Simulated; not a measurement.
# P4Se4Hg6, PBE: a self-consistent calculation at fixed positions

Program: an electronic-structure code (development build), plane waves with its own PAW datasets. The cell is a slab in vacuum. It was generated, and needn't be a real material.

## Input

Lengths are in Å, energies in eV and positions fractional. Keys for the starting density, mixing and convergence are left out.

```yaml
crystal:
  lattice:
    - [7.534445, 0.0, 0.0]
    - [-2.588906, -7.019828, 0.0]
    - [0.0, 0.0, 14.386898]
  atoms:
    - { symbol: P, position: [0.952595, 0.938008, 0.102073] }
    - { symbol: P, position: [0.425721, 0.340479, 0.066565] }
    - { symbol: P, position: [0.10971, 0.637131, 0.277054] }
    - { symbol: P, position: [0.724614, 0.179479, 0.23993] }
    - { symbol: Se, position: [0.233467, 0.162329, 0.305543] }
    - { symbol: Se, position: [0.423816, 0.832324, 0.072184] }
    - { symbol: Se, position: [0.608497, 0.627318, 0.270655] }
    - { symbol: Se, position: [0.954951, 0.451117, 0.039965] }
    - { symbol: Hg, position: [0.911965, 0.918262, 0.309294] }
    - { symbol: Hg, position: [0.715779, 0.130933, 0.027775] }
    - { symbol: Hg, position: [0.129139, 0.342834, 0.166527] }
    - { symbol: Hg, position: [0.750799, 0.425809, 0.376014] }
    - { symbol: Hg, position: [0.352305, 0.973365, 0.203117] }
    - { symbol: Hg, position: [0.755963, 0.569242, 0.139219] }
kpoints:
  mp_grid: { grid: [3, 3, 1], shift: [0.5, 0.0, 0.0] }
magnetization:
  spin_polarized: false
scf:
  occupations: { method: fermi_dirac }
  lower_state_search: "off"
hamiltonian:
  pseudopotentials: { kind: paw }
  xc: pbe
basis:
  ecutwfc: 420
```

## Result

- Free energy: -107769.0445 eV per cell, -7697.7889 eV per atom (its zero depends on the PAW datasets)
- Energy extrapolated to zero smearing: -107768.8167 eV per cell
- Valence electrons: 204
- k-points at the start of the run: 5
- Spin: not polarised

Electrons near each atom are the smooth valence density's integral over a sphere (radii in Å: P 1.39, Se 1.40, Hg 1.40). The spheres may overlap, only waves up to 11 Å⁻¹ are summed, and the values aren't ionic charges.

| Atom | Electrons |
|---|---|
| P 1 | 4.01 |
| P 2 | 4.02 |
| P 3 | 4.04 |
| P 4 | 4.08 |
| Se 5 | 15.07 |
| Se 6 | 15.02 |
| Se 7 | 15.12 |
| Se 8 | 15.11 |
| Hg 9 | 18.61 |
| Hg 10 | 18.60 |
| Hg 11 | 18.62 |
| Hg 12 | 18.53 |
| Hg 13 | 18.80 |
| Hg 14 | 18.82 |

Long-wave Fourier components of the smooth valence density, as its integral over the cell times exp(-iG·r), in electrons:

| h k l | d, Å | Re | Im |
|---|---|---|---|
| 0 0 1 | 14.387 | 55.8 | -141 |
| 0 0 2 | 7.193 | -31.1 | -31.1 |
| 1 0 0 | 7.069 | 7.88 | 28.4 |
| 0 1 0 | 7.020 | -5.25 | -13.1 |
| 1 0 1 | 6.345 | 4.31 | -2.21 |
| 1 0 -1 | 6.345 | -11.8 | 9.13 |
| 0 1 1 | 6.309 | -1.18 | -3.22 |
| 0 1 -1 | 6.309 | 2.67 | -6.03 |
| 1 -1 0 | 6.159 | -7.09 | -15.5 |
| 1 -1 1 | 5.662 | -55.6 | 3.30 |
| 1 -1 -1 | 5.662 | -18.0 | 39.2 |
| 1 0 2 | 5.042 | -15.2 | 30.0 |
| 1 0 -2 | 5.042 | 12.9 | 15.1 |
| 0 1 2 | 5.024 | -5.34 | -6.80 |

This state isn't known to be the ground state.
